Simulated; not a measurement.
# Ca2Sr2C3O9, r2SCAN: a self-consistent calculation at fixed positions

Program: an electronic-structure code (development build), plane waves with its own PAW datasets. The cell is a known structure type with other elements put in, at an estimated volume. It was generated, and needn't be a real material.

## Input

Lengths are in Å, energies in eV and positions fractional. Keys for the starting density, mixing and convergence are left out.

```yaml
crystal:
  lattice:
    - [-5.067821, 0.0, 0.0]
    - [0.0, -5.650718, 3.6408]
    - [0.0, 5.650718, 3.6408]
  atoms:
    - { symbol: Ca, position: [0.5, 0.7795, 0.2125] }
    - { symbol: Ca, position: [0.5, 0.2125, 0.7795] }
    - { symbol: Sr, position: [0.0, 0.9263, 0.9263] }
    - { symbol: Sr, position: [0.5, 0.6122, 0.6122] }
    - { symbol: C, position: [0.0, 0.8736, 0.4658] }
    - { symbol: C, position: [0.0, 0.4658, 0.8736] }
    - { symbol: O, position: [0.0, 0.8757, 0.2727] }
    - { symbol: O, position: [0.0, 0.2727, 0.8757] }
    - { symbol: O, position: [0.7739, 0.8696, 0.5608] }
    - { symbol: O, position: [0.2261, 0.5608, 0.8696] }
    - { symbol: O, position: [0.2261, 0.8696, 0.5608] }
    - { symbol: O, position: [0.7739, 0.5608, 0.8696] }
    - { symbol: C, position: [0.5, 0.2253, 0.2253] }
    - { symbol: O, position: [0.5, 0.0415, 0.0415] }
    - { symbol: O, position: [0.5, 0.2098, 0.4124] }
    - { symbol: O, position: [0.5, 0.4124, 0.2098] }
kpoints:
  mp_grid: { grid: [4, 3, 3], shift: [0.0, 0.0, 0.0] }
magnetization:
  spin_polarized: false
scf:
  occupations: { method: tetrahedron }
  lower_state_search: "off"
hamiltonian:
  pseudopotentials: { kind: paw }
  xc: r2scan
basis:
  ecutwfc: 500
```

## Result

- Free energy: -16635.3779 eV per cell, -1039.7111 eV per atom (its zero depends on the PAW datasets)
- Valence electrons: 106
- k-points at the start of the run: 12
- Spin: not polarised

Electrons near each atom are the smooth valence density's integral over a sphere (radii in Å: Ca 1.40, Sr 1.40, C 1.06, O 0.95). The spheres may overlap, only waves up to 11 Å⁻¹ are summed, and the values aren't ionic charges.

| Atom | Electrons |
|---|---|
| Ca 1 | 8.43 |
| Ca 2 | 8.43 |
| Sr 3 | 8.15 |
| Sr 4 | 8.29 |
| C 5 | 5.70 |
| C 6 | 5.70 |
| O 7 | 5.96 |
| O 8 | 5.96 |
| O 9 | 5.99 |
| O 10 | 5.99 |
| O 11 | 5.99 |
| O 12 | 5.99 |
| C 13 | 5.69 |
| O 14 | 5.95 |
| O 15 | 5.97 |
| O 16 | 5.97 |

Long-wave Fourier components of the smooth valence density, as its integral over the cell times exp(-iG·r), in electrons:

| h k l | d, Å | Re | Im |
|---|---|---|---|
| 0 0 1 | 6.121 | 6.53 | 7.99 |
| 0 1 0 | 6.121 | 6.53 | 7.99 |
| 0 1 -1 | 5.651 | -9.62 | 0.00 |
| 1 0 0 | 5.068 | -14.5 | 0.00 |
| 1 0 1 | 3.904 | 6.78 | 11.6 |
| 1 0 -1 | 3.904 | 6.78 | -11.6 |
| 1 1 0 | 3.904 | 6.78 | 11.6 |
| 1 -1 0 | 3.904 | 6.78 | -11.6 |
| 1 1 -1 | 3.773 | -11.7 | 0.00 |
| 1 -1 1 | 3.773 | -11.7 | 0.00 |
| 0 1 1 | 3.641 | -2.68 | -17.2 |
| 0 1 -2 | 3.346 | -1.78 | 12.5 |
| 0 2 -1 | 3.346 | -1.78 | -12.5 |
| 0 0 2 | 3.061 | -3.24 | 9.07 |

This state isn't known to be the ground state.
